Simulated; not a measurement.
# Se4CuAl2, r2SCAN with spin-orbit coupling: a self-consistent calculation at fixed positions

Program: an electronic-structure code (development build), plane waves with its own PAW datasets. The cell is a crystal's, with a point defect. It was generated, and needn't be a real material.

## Input

Lengths are in Å, energies in eV and positions fractional. Keys for the starting density, mixing and convergence are left out.

```yaml
crystal:
  lattice:
    - [-0.120366, 5.570257, -0.121744]
    - [5.705618, -0.120366, -0.038049]
    - [2.829619, 2.843308, -5.373275]
  atoms:
    - { symbol: Se, position: [0.392356, 0.395316, 0.739818] }
    - { symbol: Se, position: [0.638268, 0.118751, 0.257651] }
    - { symbol: Se, position: [0.853679, 0.862276, 0.745218] }
    - { symbol: Se, position: [0.122415, 0.629982, 0.257371] }
    - { symbol: Cu, position: [0.746013, 0.242557, 0.510276], spin: 1, spin_axis: [0.42199, 0.42403, -0.80133] }
    - { symbol: Al, position: [0.482472, 0.478543, 0.024184] }
    - { symbol: Al, position: [0.263572, 0.755122, 0.511408] }
kpoints:
  mp_grid: { grid: [4, 4, 4], shift: [0.0, 0.5, 0.5] }
magnetization:
  noncollinear: true
  spin_orbit: true
scf:
  occupations: { method: fermi_dirac }
hamiltonian:
  pseudopotentials: { kind: paw_fr }
  xc: r2scan
basis:
  ecutwfc: 500
```

## Result

- Free energy: -29614.2927 eV per cell, -4230.6132 eV per atom (its zero depends on the PAW datasets)
- Energy extrapolated to zero smearing: -29614.2197 eV per cell
- Valence electrons: 89
- k-points at the start of the run: 64
- Spin: spinor wavefunctions
- Total spin moment of the cell: about (0.2, 0.2, -0.4) μB

Electrons near each atom are the smooth valence density's integral over a sphere (radii in Å: Se 1.40, Cu 1.40, Al 1.40). The spheres may overlap, only waves up to 11 Å⁻¹ are summed, and the values aren't ionic charges. The spin moments are the program's own, under a smooth weight round each atom that overlaps its neighbours', so an atom can show some of a neighbour's spin and they needn't add up to the total.

| Atom | Electrons | Spin moment (x, y, z), μB |
|---|---|---|
| Se 1 | 15.19 | 0.03, 0.03, -0.05 |
| Se 2 | 15.22 | 0.01, 0.01, -0.03 |
| Se 3 | 15.20 | 0.02, 0.02, -0.04 |
| Se 4 | 15.15 | 0.02, 0.02, -0.04 |
| Cu 5 | 18.66 | 0.06, 0.06, -0.12 |
| Al 6 | 2.26 | 0.00, 0.00, 0.00 |
| Al 7 | 2.30 | 0.00, 0.00, -0.01 |

Long-wave Fourier components of the smooth valence density, as its integral over the cell times exp(-iG·r), in electrons:

| h k l | d, Å | Re | Im |
|---|---|---|---|
| 0 0 1 | 5.289 | -19.8 | 0.99 |
| 0 1 1 | 5.051 | -2.35 | 13.1 |
| 1 0 1 | 5.016 | -2.93 | -18.6 |
| 0 1 0 | 4.987 | -1.89 | -12.9 |
| 1 0 0 | 4.835 | -3.32 | 18.5 |
| 1 -1 0 | 4.070 | -16.0 | 2.28 |
| 1 1 1 | 3.898 | -15.3 | -2.64 |
| 1 -1 1 | 3.260 | 16.3 | 44.4 |
| 1 1 2 | 3.202 | 15.1 | -45.9 |
| 1 -1 -1 | 3.192 | 16.1 | -44.7 |
| 1 1 0 | 3.077 | 16.5 | 44.9 |
| 1 0 2 | 3.040 | 1.67 | 12.3 |
| 0 1 2 | 3.019 | -0.84 | -15.5 |
| 0 1 -1 | 2.979 | -0.51 | 16.2 |

This state isn't known to be the ground state.
